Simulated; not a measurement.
# Bi4HfS7, a composed functional: a self-consistent calculation at fixed positions

Program: an electronic-structure code (development build), plane waves with its own PAW datasets. The cell is a known structure type with other elements put in, at an estimated volume. It was generated, and needn't be a real material.

## Input

Lengths are in Å, energies in eV and positions fractional. Keys for the starting density, mixing and convergence are left out.

```yaml
crystal:
  lattice:
    - [0.0, 3.986264, 0.0]
    - [6.484457, -1.993132, 0.0]
    - [3.025534, 0.0, -11.48773]
  atoms:
    - { symbol: Bi, position: [0.12159, 0.24318, 0.07234] }
    - { symbol: Bi, position: [0.87841, 0.75682, 0.92766] }
    - { symbol: Bi, position: [0.3212, 0.6424, 0.33743] }
    - { symbol: Bi, position: [0.6788, 0.3576, 0.66257] }
    - { symbol: Hf, position: [0.0, 0.0, 0.5] }
    - { symbol: S, position: [0.969, 0.938, 0.3005] }
    - { symbol: S, position: [0.031, 0.062, 0.6995] }
    - { symbol: S, position: [0.2574, 0.5148, 0.8559] }
    - { symbol: S, position: [0.7426, 0.4852, 0.1441] }
    - { symbol: S, position: [0.351, 0.702, 0.5473] }
    - { symbol: S, position: [0.649, 0.298, 0.4527] }
    - { symbol: S, position: [0.5, 0.0, 0.0] }
kpoints:
  mp_grid: { grid: [5, 3, 2], shift: [0.0, 0.0, 0.0] }
magnetization:
  spin_polarized: false
scf:
  occupations: { method: fermi_dirac }
  lower_state_search: "off"
hamiltonian:
  pseudopotentials: { kind: paw }
  xc: { exchange: b88, correlation: vwn5 }
basis:
  ecutwfc: 420
```

## Result

- Free energy: -72464.7554 eV per cell, -6038.7296 eV per atom (its zero depends on the PAW datasets)
- Energy extrapolated to zero smearing: -72464.6308 eV per cell
- Valence electrons: 128
- k-points at the start of the run: 16
- Spin: not polarised

Electrons near each atom are the smooth valence density's integral over a sphere (radii in Å: Bi 1.40, Hf 1.40, S 1.32). The spheres may overlap, only waves up to 11 Å⁻¹ are summed, and the values aren't ionic charges.

| Atom | Electrons |
|---|---|
| Bi 1 | 12.68 |
| Bi 2 | 12.68 |
| Bi 3 | 12.69 |
| Bi 4 | 12.69 |
| Hf 5 | 23.89 |
| S 6 | 5.43 |
| S 7 | 5.43 |
| S 8 | 5.30 |
| S 9 | 5.30 |
| S 10 | 5.41 |
| S 11 | 5.41 |
| S 12 | 5.34 |

Long-wave Fourier components of the smooth valence density, as its integral over the cell times exp(-iG·r), in electrons:

| h k l | d, Å | Re | Im |
|---|---|---|---|
| 0 0 1 | 11.488 | -16.0 | 0.00 |
| 0 1 0 | 6.271 | 9.93 | 0.00 |
| 0 1 1 | 6.209 | -9.50 | 0.00 |
| 0 0 2 | 5.744 | 29.4 | 0.00 |
| 0 1 -1 | 4.995 | -19.9 | 0.00 |
| 0 1 2 | 4.903 | -4.91 | 0.00 |
| 0 0 3 | 3.829 | 1.86 | 0.00 |
| 1 0 0 | 3.799 | 24.1 | 0.00 |
| 1 -1 0 | 3.799 | 24.1 | 0.00 |
| 0 1 -2 | 3.783 | 50.9 | 0.00 |
| 0 1 3 | 3.716 | -38.9 | 0.00 |
| 1 0 1 | 3.693 | -16.6 | 0.00 |
| 1 -1 -1 | 3.693 | -16.6 | 0.00 |
| 1 0 -1 | 3.527 | 6.46 | 0.00 |

This state isn't known to be the ground state.
